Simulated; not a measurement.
# Ga2Rh2, PBE: a self-consistent calculation at fixed positions

Program: an electronic-structure code (development build), plane waves with its own PAW datasets. The cell is disordered. It was generated, and needn't be a real material.

## Input

Lengths are in Å, energies in eV and positions fractional. Keys for the starting density, mixing and convergence are left out.

```yaml
crystal:
  lattice:
    - [4.379942, -0.088916, 0.431305]
    - [-0.338681, 3.302852, -0.209126]
    - [0.317592, -0.066131, 4.11288]
  atoms:
    - { symbol: Ga, position: [0.70164, 0.679713, 0.001429] }
    - { symbol: Ga, position: [0.6162, 0.986578, 0.541685] }
    - { symbol: Rh, position: [0.190922, 0.37434, 0.806572] }
    - { symbol: Rh, position: [0.149376, 0.905749, 0.28723] }
kpoints:
  mp_grid: { grid: [4, 6, 5], shift: [0.5, 0.5, 0.0] }
magnetization:
  spin_polarized: false
scf:
  occupations: { method: gaussian, width: 0.0465 }
  lower_state_search: "off"
hamiltonian:
  pseudopotentials: { kind: paw }
  xc: pbe
basis:
  ecutwfc: 420
```

## Result

- Free energy: -20371.4842 eV per cell, -5092.8710 eV per atom (its zero depends on the PAW datasets)
- Energy extrapolated to zero smearing: -20371.4818 eV per cell
- Valence electrons: 60
- k-points at the start of the run: 60
- Spin: not polarised

Electrons near each atom are the smooth valence density's integral over a sphere (radii in Å: Ga 1.40, Rh 1.40). The spheres may overlap, only waves up to 11 Å⁻¹ are summed, and the values aren't ionic charges.

| Atom | Electrons |
|---|---|
| Ga 1 | 12.44 |
| Ga 2 | 12.53 |
| Rh 3 | 16.50 |
| Rh 4 | 16.51 |

Long-wave Fourier components of the smooth valence density, as the integral over the cell of the density times exp(-iG·r), in electrons:

| h k l | d, Å | Re | Im |
|---|---|---|---|
| 1 0 0 | 4.306 | 1.71 | -6.13 |
| 0 0 1 | 4.053 | 1.85 | 2.13 |
| 0 1 0 | 3.292 | 6.85 | 7.67 |
| 1 0 1 | 3.230 | 3.31 | -3.15 |
| 1 -1 0 | 2.773 | 7.14 | 4.27 |
| 1 0 -1 | 2.734 | 4.03 | 5.29 |
| 0 1 -1 | 2.642 | -27.3 | 15.1 |
| 1 -1 1 | 2.484 | -3.24 | -0.37 |
| 1 1 0 | 2.482 | -12.2 | -0.06 |
| 0 1 1 | 2.477 | -4.50 | -7.63 |
| 1 1 1 | 2.161 | -10.2 | -22.3 |
| 2 0 0 | 2.153 | -12.8 | -23.3 |
| 1 -1 -1 | 2.134 | 27.7 | -3.22 |
| 1 1 -1 | 2.075 | 2.58 | 6.47 |

This state isn't known to be the ground state.
